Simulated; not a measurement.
# Rh4Se8, a composed functional: a self-consistent calculation at fixed positions

Program: an electronic-structure code (development build), plane waves with its own PAW datasets. The cell is a slab in vacuum. It was generated, and needn't be a real material.

## Input

Lengths are in Å, energies in eV and positions fractional. Keys for the starting density, mixing and convergence are left out.

```yaml
crystal:
  lattice:
    - [5.953405, 0.0, 0.0]
    - [0.278759, -8.493814, 0.0]
    - [0.0, 0.0, 20.23575837]
  atoms:
    - { symbol: Rh, position: [0.035028, 0.317202, 0.52452332] }
    - { symbol: Rh, position: [0.512426, 0.562105, 0.43876905] }
    - { symbol: Rh, position: [0.517613, 0.075967, 0.4200485] }
    - { symbol: Rh, position: [0.020636, 0.801146, 0.52876365] }
    - { symbol: Se, position: [0.358768, 0.714985, 0.52597865] }
    - { symbol: Se, position: [0.169646, 0.080314, 0.46613356] }
    - { symbol: Se, position: [0.877752, 0.661748, 0.42258052] }
    - { symbol: Se, position: [0.602519, 0.322323, 0.47024934] }
    - { symbol: Se, position: [0.63146, 0.940124, 0.52746886] }
    - { symbol: Se, position: [0.930815, 0.536182, 0.5799515] }
    - { symbol: Se, position: [0.127512, 0.465421, 0.4231363] }
    - { symbol: Se, position: [0.405871, 0.304998, 0.57152786] }
kpoints:
  mp_grid: { grid: [3, 2, 1], shift: [0.0, 0.0, 0.0] }
magnetization:
  spin_polarized: false
scf:
  occupations: { method: fermi_dirac }
  lower_state_search: "off"
hamiltonian:
  pseudopotentials: { kind: paw }
  xc: { exchange: { b88: 0.82, rpbe: 0.18 }, correlation: pbesol }
efield:
  axis: 3
  dipole_correction: true
  amplitude: 0.193
basis:
  ecutwfc: 420
```

## Result

- Free energy: -69590.1557 eV per cell, -5799.1796 eV per atom (its zero depends on the PAW datasets)
- Energy extrapolated to zero smearing: -69590.0053 eV per cell
- Valence electrons: 196
- k-points at the start of the run: 4
- Spin: not polarised

Electrons near each atom are the smooth valence density's integral over a sphere (radii in Å: Rh 1.40, Se 1.40). The spheres may overlap, only waves up to 11 Å⁻¹ are summed, and the values aren't ionic charges.

| Atom | Electrons |
|---|---|
| Rh 1 | 16.45 |
| Rh 2 | 16.60 |
| Rh 3 | 16.25 |
| Rh 4 | 16.43 |
| Se 5 | 15.41 |
| Se 6 | 15.13 |
| Se 7 | 15.22 |
| Se 8 | 15.40 |
| Se 9 | 14.94 |
| Se 10 | 15.07 |
| Se 11 | 15.22 |
| Se 12 | 14.99 |

Long-wave Fourier components of the smooth valence density, as its integral over the cell times exp(-iG·r), in electrons:

| h k l | d, Å | Re | Im |
|---|---|---|---|
| 0 0 1 | 20.236 | -182 | -10.1 |
| 0 0 2 | 10.118 | 143 | 16.5 |
| 0 1 0 | 8.494 | -27.3 | -2.46 |
| 0 1 1 | 7.832 | 23.0 | 2.24 |
| 0 1 -1 | 7.832 | 23.3 | 1.90 |
| 0 0 3 | 6.745 | -91.4 | -17.1 |
| 0 1 2 | 6.505 | -10.6 | -1.94 |
| 0 1 -2 | 6.505 | -13.2 | -0.06 |
| 1 0 0 | 5.950 | -2.23 | -9.20 |
| 1 0 1 | 5.708 | 3.54 | 15.8 |
| 1 0 -1 | 5.708 | 0.81 | 2.50 |
| 0 1 3 | 5.282 | -6.89 | 2.13 |
| 0 1 -3 | 5.282 | 1.04 | -3.00 |
| 1 0 2 | 5.129 | -4.46 | -20.7 |

This state isn't known to be the ground state.
